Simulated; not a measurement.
# Cl8Os4, r2SCAN: a self-consistent calculation at fixed positions

Program: an electronic-structure code (development build), plane waves with its own PAW datasets. The cell is a slab in vacuum. It was generated, and needn't be a real material.

## Input

Lengths are in Å, energies in eV and positions fractional. Keys for the starting density, mixing and convergence are left out.

```yaml
crystal:
  lattice:
    - [7.572417, 0.0, 0.0]
    - [-0.322552, -6.22515, 0.0]
    - [0.0, 0.0, 18.136542]
  atoms:
    - { symbol: Cl, position: [0.638032, 0.078241, 0.113464] }
    - { symbol: Cl, position: [0.354518, 0.902301, 0.287043] }
    - { symbol: Cl, position: [0.123712, 0.44249, 0.276073] }
    - { symbol: Cl, position: [0.857386, 0.592195, 0.105686] }
    - { symbol: Os, position: [0.11816, 0.112628, 0.233885] }
    - { symbol: Os, position: [0.866767, 0.945181, 0.069229] }
    - { symbol: Os, position: [0.614853, 0.427332, 0.067726] }
    - { symbol: Os, position: [0.359796, 0.570815, 0.240156] }
    - { symbol: Cl, position: [0.116772, 0.123011, 0.1027] }
    - { symbol: Cl, position: [0.861534, 0.936254, 0.284182] }
    - { symbol: Cl, position: [0.58933, 0.442491, 0.265292] }
    - { symbol: Cl, position: [0.336796, 0.588453, 0.104959] }
kpoints:
  mp_grid: { grid: [3, 3, 1], shift: [0.0, 0.5, 0.0] }
magnetization:
  spin_polarized: false
scf:
  occupations: { method: methfessel_paxton, width: 0.0461 }
  lower_state_search: "off"
hamiltonian:
  pseudopotentials: { kind: paw }
  xc: r2scan
basis:
  ecutwfc: 500
```

## Result

- Free energy: -54249.1348 eV per cell, -4520.7612 eV per atom (its zero depends on the PAW datasets)
- Energy extrapolated to zero smearing: -54249.1348 eV per cell
- Valence electrons: 120
- k-points at the start of the run: 5
- Spin: not polarised

Electrons near each atom are the smooth valence density's integral over a sphere (radii in Å: Cl 1.28, Os 1.40). The spheres may overlap, only waves up to 11 Å⁻¹ are summed, and the values aren't ionic charges.

| Atom | Electrons |
|---|---|
| Cl 1 | 6.48 |
| Cl 2 | 6.33 |
| Cl 3 | 6.73 |
| Cl 4 | 6.45 |
| Os 5 | 14.75 |
| Os 6 | 14.98 |
| Os 7 | 14.72 |
| Os 8 | 15.50 |
| Cl 9 | 6.37 |
| Cl 10 | 6.20 |
| Cl 11 | 6.54 |
| Cl 12 | 6.21 |

Long-wave Fourier components of the smooth valence density, as its integral over the cell times exp(-iG·r), in electrons:

| h k l | d, Å | Re | Im |
|---|---|---|---|
| 0 0 1 | 18.137 | 47.7 | -88.4 |
| 0 0 2 | 9.068 | -28.2 | -43.5 |
| 1 0 0 | 7.562 | 0.92 | -1.45 |
| 1 0 1 | 6.980 | -12.4 | 15.9 |
| 1 0 -1 | 6.980 | 13.1 | 17.8 |
| 0 1 0 | 6.225 | -2.51 | -3.48 |
| 0 0 3 | 6.045 | 2.67 | -0.87 |
| 0 1 1 | 5.888 | -3.13 | -0.44 |
| 0 1 -1 | 5.888 | 1.80 | -5.51 |
| 1 0 2 | 5.808 | 11.7 | 30.9 |
| 1 0 -2 | 5.808 | -12.9 | 32.6 |
| 0 1 2 | 5.132 | -1.01 | 1.65 |
| 0 1 -2 | 5.132 | 6.65 | -0.15 |
| 1 -1 0 | 4.933 | 32.4 | 9.76 |

This state isn't known to be the ground state.
